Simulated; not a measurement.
# K2I2Sb2, r2SCAN: a self-consistent calculation at fixed positions

Program: an electronic-structure code (development build), plane waves with its own PAW datasets. The cell is a known structure type with other elements put in, then strained and with its atoms displaced. It was generated, and needn't be a real material.

## Input

Lengths are in Å, energies in eV and positions fractional. Keys for the starting density, mixing and convergence are left out.

```yaml
crystal:
  lattice:
    - [4.908411, 0.000457, -0.006155]
    - [-2.45381, 4.225564, 0.007733]
    - [-0.014892, 0.013007, 11.823946]
  atoms:
    - { symbol: K, position: [0.898059, 0.028109, 0.974081] }
    - { symbol: K, position: [0.025492, 0.017947, 0.537069] }
    - { symbol: I, position: [0.405553, 0.737849, 0.747381] }
    - { symbol: I, position: [0.609038, 0.312374, 0.260662] }
    - { symbol: Sb, position: [0.369637, 0.688573, 0.240847] }
    - { symbol: Sb, position: [0.701881, 0.242158, 0.740008] }
kpoints:
  mp_grid: { grid: [4, 4, 2], shift: [0.5, 0.5, 0.0] }
magnetization:
  spin_polarized: false
scf:
  occupations: { method: gaussian, width: 0.0391 }
  lower_state_search: "off"
hamiltonian:
  pseudopotentials: { kind: paw }
  xc: r2scan
basis:
  ecutwfc: 500
```

## Result

- Free energy: -31135.0088 eV per cell, -5189.1681 eV per atom (its zero depends on the PAW datasets)
- Energy extrapolated to zero smearing: -31135.0070 eV per cell
- Valence electrons: 82
- k-points at the start of the run: 16
- Spin: not polarised

Electrons near each atom are the smooth valence density's integral over a sphere (radii in Å: K 1.40, I 1.40, Sb 1.40). The spheres may overlap, only waves up to 11 Å⁻¹ are summed, and the values aren't ionic charges.

| Atom | Electrons |
|---|---|
| K 1 | 7.82 |
| K 2 | 7.81 |
| I 3 | 15.56 |
| I 4 | 15.21 |
| Sb 5 | 13.19 |
| Sb 6 | 13.72 |

Long-wave Fourier components of the smooth valence density, as its integral over the cell times exp(-iG·r), in electrons:

| h k l | d, Å | Re | Im |
|---|---|---|---|
| 0 0 1 | 11.824 | -1.32 | 3.41 |
| 0 0 2 | 5.912 | -41.0 | -2.61 |
| 1 0 0 | 4.245 | -20.1 | 6.39 |
| 1 -1 0 | 4.244 | -15.1 | 10.7 |
| 0 1 0 | 4.226 | 2.82 | -1.85 |
| 1 -1 -1 | 3.999 | 9.52 | 12.6 |
| 1 0 -1 | 3.997 | 3.64 | -2.61 |
| 1 0 1 | 3.994 | -4.59 | 8.77 |
| 1 -1 1 | 3.990 | -11.7 | -0.21 |
| 0 1 1 | 3.982 | -2.15 | 12.2 |
| 0 1 -1 | 3.977 | 2.34 | -9.17 |
| 0 0 3 | 3.941 | 3.94 | 6.49 |
| 1 -1 -2 | 3.453 | 30.0 | -2.01 |
| 1 0 -2 | 3.450 | 39.0 | 0.14 |

This state isn't known to be the ground state.
